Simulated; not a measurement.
# Ge6Li10, r2SCAN: a self-consistent calculation at fixed positions

Program: an electronic-structure code (development build), plane waves with its own PAW datasets. The cell is a known structure type with other elements put in, then strained and with its atoms displaced. It was generated, and needn't be a real material.

## Input

Lengths are in Å, energies in eV and positions fractional. Keys for the starting density, mixing and convergence are left out.

```yaml
crystal:
  lattice:
    - [-0.115496, 6.376556, -0.068528]
    - [6.596176, -0.115496, 0.137786]
    - [3.10743, 3.196633, -6.021305]
  atoms:
    - { symbol: Ge, position: [0.251798, 0.259321, 0.487545] }
    - { symbol: Ge, position: [0.748658, 0.743674, 0.506443] }
    - { symbol: Li, position: [0.818175, 0.315303, 0.719] }
    - { symbol: Li, position: [0.320218, 0.466105, 0.7204] }
    - { symbol: Li, position: [0.453799, 0.971317, 0.716622] }
    - { symbol: Li, position: [0.953884, 0.80384, 0.721061] }
    - { symbol: Li, position: [0.688967, 0.548766, 0.266927] }
    - { symbol: Li, position: [0.176729, 0.670918, 0.290345] }
    - { symbol: Li, position: [0.036919, 0.182586, 0.29088] }
    - { symbol: Li, position: [0.529536, 0.028484, 0.286991] }
    - { symbol: Ge, position: [0.879613, 0.383383, 0.990779] }
    - { symbol: Ge, position: [0.381104, 0.112327, 0.001459] }
    - { symbol: Ge, position: [0.124629, 0.6108, 0.994485] }
    - { symbol: Ge, position: [0.605218, 0.86025, 0.012351] }
    - { symbol: Li, position: [0.99815, 0.001024, 0.001959] }
    - { symbol: Li, position: [0.505401, 0.514092, 0.982872] }
kpoints:
  mp_grid: { grid: [3, 3, 3], shift: [0.5, 0.5, 0.5] }
magnetization:
  spin_polarized: false
scf:
  occupations: { method: fermi_dirac, width: 0.0179 }
  lower_state_search: "off"
hamiltonian:
  pseudopotentials: { kind: paw }
  xc: r2scan
basis:
  ecutwfc: 500
```

## Result

- Free energy: -27870.8010 eV per cell, -1741.9251 eV per atom (its zero depends on the PAW datasets)
- Energy extrapolated to zero smearing: -27870.7950 eV per cell
- Valence electrons: 114
- k-points at the start of the run: 14
- Spin: not polarised

Electrons near each atom are the smooth valence density's integral over a sphere (radii in Å: Ge 1.40, Li 1.40). The spheres may overlap, only waves up to 11 Å⁻¹ are summed, and the values aren't ionic charges.

| Atom | Electrons |
|---|---|
| Ge 1 | 12.74 |
| Ge 2 | 12.75 |
| Li 3 | 2.87 |
| Li 4 | 2.93 |
| Li 5 | 2.86 |
| Li 6 | 2.89 |
| Li 7 | 2.93 |
| Li 8 | 2.91 |
| Li 9 | 2.83 |
| Li 10 | 2.85 |
| Ge 11 | 13.25 |
| Ge 12 | 13.14 |
| Ge 13 | 13.26 |
| Ge 14 | 13.18 |
| Li 15 | 2.91 |
| Li 16 | 3.01 |

Long-wave Fourier components of the smooth valence density, as its integral over the cell times exp(-iG·r), in electrons:

| h k l | d, Å | Re | Im |
|---|---|---|---|
| 0 0 1 | 6.051 | 26.2 | -0.10 |
| 0 1 0 | 5.892 | -2.90 | 1.61 |
| 1 0 1 | 5.687 | -2.12 | 0.61 |
| 0 1 1 | 5.686 | -0.81 | -0.47 |
| 1 0 0 | 5.591 | -1.20 | -0.95 |
| 1 -1 0 | 4.663 | -0.52 | 1.08 |
| 1 1 1 | 4.503 | -0.50 | -1.75 |
| 1 -1 1 | 3.776 | -38.9 | -0.83 |
| 1 1 0 | 3.637 | -40.5 | -2.85 |
| 1 -1 -1 | 3.616 | -40.3 | 1.76 |
| 1 1 2 | 3.588 | -39.0 | -1.38 |
| 0 1 -1 | 3.507 | -0.06 | 2.75 |
| 1 0 2 | 3.441 | 2.54 | 1.79 |
| 0 1 2 | 3.377 | 2.16 | -1.83 |

This state isn't known to be the ground state.
